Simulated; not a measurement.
# In2Se4Ag2S, r2SCAN: a self-consistent calculation at fixed positions

Program: an electronic-structure code (development build), plane waves with its own PAW datasets. The cell is a crystal's, with a point defect. It was generated, and needn't be a real material.

## Input

Lengths are in Å, energies in eV and positions fractional. Keys for the starting density, mixing and convergence are left out.

```yaml
crystal:
  lattice:
    - [-0.043209, 6.548348, 0.002223]
    - [6.521686, -0.043209, -0.016482]
    - [3.255337, 3.250398, -6.373992]
  atoms:
    - { symbol: In, position: [0.481064, 0.51307, 0.049092] }
    - { symbol: In, position: [0.238678, 0.701064, 0.480695] }
    - { symbol: Se, position: [0.414632, 0.397382, 0.703854] }
    - { symbol: Se, position: [0.614385, 0.181481, 0.221281] }
    - { symbol: Se, position: [0.814415, 0.887937, 0.782225] }
    - { symbol: Se, position: [0.158249, 0.622525, 0.196576] }
    - { symbol: Ag, position: [0.987318, 0.015387, 0.983309] }
    - { symbol: Ag, position: [0.671414, 0.2408, 0.501456] }
    - { symbol: S, position: [0.480141, 0.052255, 0.961403] }
kpoints:
  mp_grid: { grid: [3, 3, 3], shift: [0.0, 0.0, 0.5] }
magnetization:
  spin_polarized: false
scf:
  occupations: { method: gaussian, width: 0.1393 }
  lower_state_search: "off"
hamiltonian:
  pseudopotentials: { kind: paw }
  xc: r2scan
total_charge: 2
basis:
  ecutwfc: 500
```

## Result

- Free energy: -49260.3255 eV per cell, -5473.3695 eV per atom (its zero depends on the PAW datasets)
- Energy extrapolated to zero smearing: -49260.3087 eV per cell
- Valence electrons: 132
- k-points at the start of the run: 14
- Spin: not polarised

Electrons near each atom are the smooth valence density's integral over a sphere (radii in Å: In 1.40, Se 1.40, Ag 1.40, S 1.32). The spheres may overlap, only waves up to 11 Å⁻¹ are summed, and the values aren't ionic charges.

| Atom | Electrons |
|---|---|
| In 1 | 11.58 |
| In 2 | 11.16 |
| Se 3 | 14.93 |
| Se 4 | 14.93 |
| Se 5 | 14.79 |
| Se 6 | 15.04 |
| Ag 7 | 17.78 |
| Ag 8 | 17.96 |
| S 9 | 4.92 |

Long-wave Fourier components of the smooth valence density, as its integral over the cell times exp(-iG·r), in electrons:

| h k l | d, Å | Re | Im |
|---|---|---|---|
| 0 0 1 | 6.367 | 10.4 | -1.44 |
| 1 0 0 | 5.825 | -15.4 | 6.72 |
| 1 0 1 | 5.822 | 4.76 | -1.32 |
| 0 1 1 | 5.816 | 14.0 | 19.6 |
| 0 1 0 | 5.793 | 3.27 | -11.1 |
| 1 -1 0 | 4.652 | -2.38 | 0.62 |
| 1 1 1 | 4.590 | -0.91 | -13.7 |
| 1 -1 -1 | 3.763 | 39.3 | -35.6 |
| 1 -1 1 | 3.749 | 28.0 | 52.2 |
| 1 1 2 | 3.729 | 45.3 | -37.9 |
| 1 1 0 | 3.718 | 47.0 | 58.1 |
| 0 1 2 | 3.566 | 2.70 | 15.8 |
| 1 0 -1 | 3.563 | 21.5 | -2.63 |
| 1 0 2 | 3.561 | -3.90 | 12.9 |

This state isn't known to be the ground state.
